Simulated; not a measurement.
# Sn2U2Ni4, PBE: a self-consistent calculation at fixed positions

Program: an electronic-structure code (development build), plane waves with its own PAW datasets. The cell matches entry 1539137 of the Crystallography Open Database, at 1.013 times its volume per atom.

## Input

Lengths are in Å, energies in eV and positions fractional. Keys for the starting density, mixing and convergence are left out.

```yaml
crystal:
  lattice:
    - [0.0, 3.25682567, 3.25682567]
    - [3.25682567, 0.0, 3.25682567]
    - [6.51365134, 6.51365134, 0.0]
  atoms:
    - { symbol: Sn, position: [0.0, 0.0, 0.0] }
    - { symbol: Sn, position: [0.0, 0.0, 0.5] }
    - { symbol: U, position: [0.5, 0.5, 0.25], spin: 2.0 }
    - { symbol: U, position: [0.5, 0.5, 0.75], spin: -2.0 }
    - { symbol: Ni, position: [0.25, 0.25, 0.125], spin: 2.0 }
    - { symbol: Ni, position: [0.25, 0.25, 0.625], spin: -2.0 }
    - { symbol: Ni, position: [0.75, 0.75, 0.375], spin: 2.0 }
    - { symbol: Ni, position: [0.75, 0.75, 0.875], spin: -2.0 }
kpoints:
  mp_grid: { grid: [5, 5, 3], shift: [0.5, 0.5, 0.0] }
magnetization:
  spin_polarized: true
scf:
  occupations: { method: fermi_dirac, width: 0.0812 }
hamiltonian:
  pseudopotentials: { kind: paw }
  xc: pbe
basis:
  ecutwfc: 420
```

## Result

- Free energy: -63590.2262 eV per cell, -7948.7783 eV per atom (its zero depends on the PAW datasets)
- Energy extrapolated to zero smearing: -63590.1018 eV per cell
- Valence electrons: 128
- k-points at the start of the run: 24
- Spin: collinear
- Total spin moment of the cell: about 0.0 μB

Electrons near each atom are the smooth valence density's integral over a sphere (radii in Å: Sn 1.40, U 1.40, Ni 1.38). The spheres may overlap, only waves up to 11 Å⁻¹ are summed, and the values aren't ionic charges. The spin moments are the program's own, from other spheres that don't overlap.

| Atom | Electrons | Spin moment, μB |
|---|---|---|
| Sn 1 | 12.43 | 0.00 |
| Sn 2 | 12.43 | 0.00 |
| U 3 | 11.01 | 1.33 |
| U 4 | 11.01 | -1.33 |
| Ni 5 | 17.68 | -0.08 |
| Ni 6 | 17.68 | 0.08 |
| Ni 7 | 17.68 | -0.08 |
| Ni 8 | 17.68 | 0.08 |

Long-wave Fourier components of the smooth valence density, as the integral over the cell of the density times exp(-iG·r), in electrons:

| h k l | d, Å | Re | Im |
|---|---|---|---|
| 0 0 2 | 3.761 | 4.37 | 0.00 |
| 0 1 0 | 3.761 | 4.37 | 0.00 |
| 1 0 0 | 3.761 | 4.37 | 0.00 |
| 1 1 2 | 3.761 | 4.37 | 0.00 |
| 0 1 2 | 3.257 | -26.8 | 0.00 |
| 1 0 2 | 3.257 | -26.8 | 0.00 |
| 1 1 0 | 3.257 | -26.8 | 0.00 |
| 0 1 -2 | 2.303 | 65.2 | 0.00 |
| 1 0 -2 | 2.303 | 65.2 | 0.00 |
| 1 1 4 | 2.303 | 65.2 | 0.00 |
| 1 2 2 | 2.303 | 65.2 | 0.00 |
| 1 -1 0 | 2.303 | 65.2 | 0.00 |
| 2 1 2 | 2.303 | 65.2 | 0.00 |
| 0 1 4 | 1.964 | 6.46 | 0.00 |

This state isn't known to be the ground state. An open f shell has many self-consistent states, and a run often ends in a higher one.
